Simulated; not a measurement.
# Si4Dy4Co4, PBE: a self-consistent calculation at fixed positions

Program: an electronic-structure code (development build), plane waves with its own PAW datasets. The cell is a known structure type with other elements put in, at an estimated volume. It was generated, and needn't be a real material.

## Input

Lengths are in Å, energies in eV and positions fractional. Keys for the starting density, mixing and convergence are left out.

```yaml
crystal:
  lattice:
    - [4.12195161, 0.0, 7.15109684]
    - [-2.06097531, 3.56971545, 0.0]
    - [4.12195161, 0.0, -7.15109684]
  atoms:
    - { symbol: Si, position: [0.04165, 0.6667, 0.29165], spin: 0.0 }
    - { symbol: Si, position: [0.54165, 0.6667, 0.79165], spin: 0.0 }
    - { symbol: Si, position: [0.4583, 0.3333, 0.2083], spin: 0.0 }
    - { symbol: Si, position: [0.9583, 0.3333, 0.7083], spin: 0.0 }
    - { symbol: Dy, position: [0.0, 0.0, 0.0], spin: 5.0 }
    - { symbol: Dy, position: [0.5, 0.0, 0.5], spin: -5.0 }
    - { symbol: Dy, position: [0.25, 0.0, 0.75], spin: 5.0 }
    - { symbol: Dy, position: [0.75, 0.0, 0.25], spin: -5.0 }
    - { symbol: Co, position: [0.29165, 0.6667, 0.04165], spin: 3.0 }
    - { symbol: Co, position: [0.79165, 0.6667, 0.54165], spin: -3.0 }
    - { symbol: Co, position: [0.2083, 0.3333, 0.4583], spin: 3.0 }
    - { symbol: Co, position: [0.7083, 0.3333, 0.9583], spin: -3.0 }
kpoints:
  mp_grid: { grid: [3, 5, 3], shift: [0.0, 0.5, 0.0] }
magnetization:
  spin_polarized: true
scf:
  occupations: { method: gaussian, width: 0.0396 }
hamiltonian:
  pseudopotentials: { kind: paw }
  xc: pbe
basis:
  ecutwfc: 420
```

## Result

- Free energy: -65476.1483 eV per cell, -5456.3457 eV per atom (its zero depends on the PAW datasets)
- Energy extrapolated to zero smearing: -65476.1355 eV per cell
- Valence electrons: 164
- k-points at the start of the run: 23
- Spin: collinear
- Total spin moment of the cell: about 0.0 μB

Electrons near each atom are the smooth valence density's integral over a sphere (radii in Å: Si 1.40, Dy 1.40, Co 1.39). The spheres may overlap, only waves up to 11 Å⁻¹ are summed, and the values aren't ionic charges. The spin moments are the program's own, from other spheres that don't overlap.

| Atom | Electrons | Spin moment, μB |
|---|---|---|
| Si 1 | 3.57 | 0.00 |
| Si 2 | 3.57 | 0.00 |
| Si 3 | 3.57 | -0.01 |
| Si 4 | 3.57 | 0.01 |
| Dy 5 | 17.91 | 4.77 |
| Dy 6 | 17.91 | -4.77 |
| Dy 7 | 17.91 | 4.77 |
| Dy 8 | 17.91 | -4.77 |
| Co 9 | 16.84 | 0.18 |
| Co 10 | 16.84 | -0.18 |
| Co 11 | 16.84 | 0.00 |
| Co 12 | 16.84 | 0.00 |

Long-wave Fourier components of the smooth valence density, as the integral over the cell of the density times exp(-iG·r), in electrons:

| h k l | d, Å | Re | Im |
|---|---|---|---|
| 2 0 -2 | 3.575 | -5.24 | 0.00 |
| 0 1 0 | 3.570 | 25.7 | 0.00 |
| 1 0 1 | 3.570 | 25.7 | 0.00 |
| 1 -1 1 | 3.570 | 25.7 | -0.01 |
| 1 1 -1 | 3.194 | 40.7 | 0.00 |
| 1 -1 -1 | 3.194 | -40.7 | 0.00 |
| 0 0 2 | 3.194 | 40.7 | 0.02 |
| 2 0 0 | 3.194 | -40.7 | -0.02 |
| 0 1 -2 | 3.194 | -40.7 | 0.01 |
| 2 -1 0 | 3.194 | 40.7 | 0.01 |
| 2 1 -2 | 2.526 | 67.6 | 0.00 |
| 2 -1 -2 | 2.526 | 67.6 | 0.00 |
| 1 0 -3 | 2.526 | 67.7 | 0.00 |
| 3 0 -1 | 2.526 | 67.7 | 0.00 |

This state isn't known to be the ground state. An open f shell has many self-consistent states, and a run often ends in a higher one.
